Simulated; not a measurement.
# Se, a composed functional: a self-consistent calculation at fixed positions

Program: an electronic-structure code (development build), plane waves with its own PAW datasets. The system is an isolated atom, molecule or cluster in a periodic box.

## Input

Lengths are in Å, energies in eV and positions fractional. Keys for the starting density, mixing and convergence are left out.

```yaml
crystal:
  lattice:
    - [11.244356, 0.0, 0.0]
    - [0.0, 11.010909, 0.0]
    - [0.0, 0.0, 9.589744]
  atoms:
    - { symbol: Se, position: [0.985894, 0.821949, 0.878592] }
kpoints:
  mp_grid: { grid: [1, 1, 1], shift: [0.0, 0.0, 0.0] }
magnetization:
  spin_polarized: false
scf:
  occupations: { method: fermi_dirac, width: 0.0915 }
  lower_state_search: "off"
hamiltonian:
  pseudopotentials: { kind: paw }
  xc: { exchange: r2scan, correlation: pbe }
basis:
  ecutwfc: 500
```

## Result

- Free energy: -5473.8809 eV per cell, -5473.8809 eV per atom (its zero depends on the PAW datasets)
- Energy extrapolated to zero smearing: -5473.7061 eV per cell
- Valence electrons: 16
- k-points at the start of the run: 1
- Spin: not polarised

Electrons near each atom are the smooth valence density's integral over a sphere (radii in Å: Se 1.40). The spheres may overlap, only waves up to 11 Å⁻¹ are summed, and the values aren't ionic charges.

| Atom | Electrons |
|---|---|
| Se 1 | 14.48 |

Long-wave Fourier components of the smooth valence density, as its integral over the cell times exp(-iG·r), in electrons:

| h k l | d, Å | Re | Im |
|---|---|---|---|
| 1 0 0 | 11.244 | 15.4 | 1.37 |
| 0 1 0 | 11.011 | 6.74 | 13.9 |
| 0 0 1 | 9.590 | 11.0 | 10.5 |
| 1 1 0 | 7.867 | 5.31 | 14.0 |
| 1 -1 0 | 7.867 | 7.69 | -12.8 |
| 1 0 1 | 7.296 | 9.73 | 11.1 |
| 1 0 -1 | 7.296 | 11.5 | -9.22 |
| 0 1 1 | 7.232 | -4.51 | 14.0 |
| 0 1 -1 | 7.232 | 13.8 | 5.14 |
| 1 1 1 | 6.082 | -5.56 | 13.2 |
| 1 1 -1 | 6.082 | 12.9 | 6.15 |
| 1 -1 1 | 6.082 | 13.8 | -3.77 |
| 1 -1 -1 | 6.082 | -3.15 | -13.9 |
| 2 0 0 | 5.622 | 13.8 | 2.48 |

This state isn't known to be the ground state.
